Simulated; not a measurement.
# O2Cs2Hg, BLYP: a self-consistent calculation at fixed positions

Program: an electronic-structure code (development build), plane waves with its own PAW datasets. The cell is a known structure type with other elements put in, then strained and with its atoms displaced. It was generated, and needn't be a real material.

## Input

Lengths are in Å, energies in eV and positions fractional. Keys for the starting density, mixing and convergence are left out.

```yaml
crystal:
  lattice:
    - [0.001427, 4.243878, 0.006045]
    - [4.230932, 0.001427, 0.006857]
    - [2.1044, 2.112268, -7.272261]
  atoms:
    - { symbol: O, position: [0.136386, 0.167381, 0.716885] }
    - { symbol: O, position: [0.879767, 0.849487, 0.274516] }
    - { symbol: Cs, position: [0.306846, 0.334718, 0.327454] }
    - { symbol: Cs, position: [0.689653, 0.685533, 0.654035] }
    - { symbol: Hg, position: [0.975312, 0.004051, 0.994603] }
kpoints:
  mp_grid: { grid: [5, 5, 3], shift: [0.5, 0.0, 0.5] }
magnetization:
  spin_polarized: false
scf:
  occupations: { method: fermi_dirac }
  lower_state_search: "off"
hamiltonian:
  pseudopotentials: { kind: paw }
  xc: blyp
basis:
  ecutwfc: 420
```

## Result

- Free energy: -26358.3929 eV per cell, -5271.6786 eV per atom (its zero depends on the PAW datasets)
- Energy extrapolated to zero smearing: -26358.3929 eV per cell
- Valence electrons: 50
- k-points at the start of the run: 38
- Spin: not polarised

Electrons near each atom are the smooth valence density's integral over a sphere (radii in Å: O 0.95, Cs 1.40, Hg 1.40). The spheres may overlap, only waves up to 11 Å⁻¹ are summed, and the values aren't ionic charges.

| Atom | Electrons |
|---|---|
| O 1 | 5.57 |
| O 2 | 5.57 |
| Cs 3 | 6.73 |
| Cs 4 | 6.73 |
| Hg 5 | 18.73 |

Long-wave Fourier components of the smooth valence density, as the integral over the cell of the density times exp(-iG·r), in electrons:

| h k l | d, Å | Re | Im |
|---|---|---|---|
| 0 0 1 | 7.279 | 8.51 | 0.12 |
| 1 0 0 | 4.077 | 18.9 | 1.95 |
| 1 0 1 | 4.071 | 15.3 | 2.31 |
| 0 1 0 | 4.066 | 16.6 | -0.41 |
| 0 1 1 | 4.059 | 17.8 | -0.05 |
| 0 0 2 | 3.639 | 0.68 | -0.01 |
| 1 0 -1 | 3.199 | 11.8 | 1.89 |
| 0 1 -1 | 3.194 | 11.0 | -0.89 |
| 1 0 2 | 3.190 | 10.9 | 3.71 |
| 0 1 2 | 3.184 | 12.2 | 0.90 |
| 1 1 1 | 2.997 | 27.1 | 1.38 |
| 1 -1 0 | 2.995 | 27.0 | 2.70 |
| 1 1 0 | 2.776 | 6.14 | 1.89 |
| 1 -1 1 | 2.770 | 6.04 | 2.08 |

This state isn't known to be the ground state.
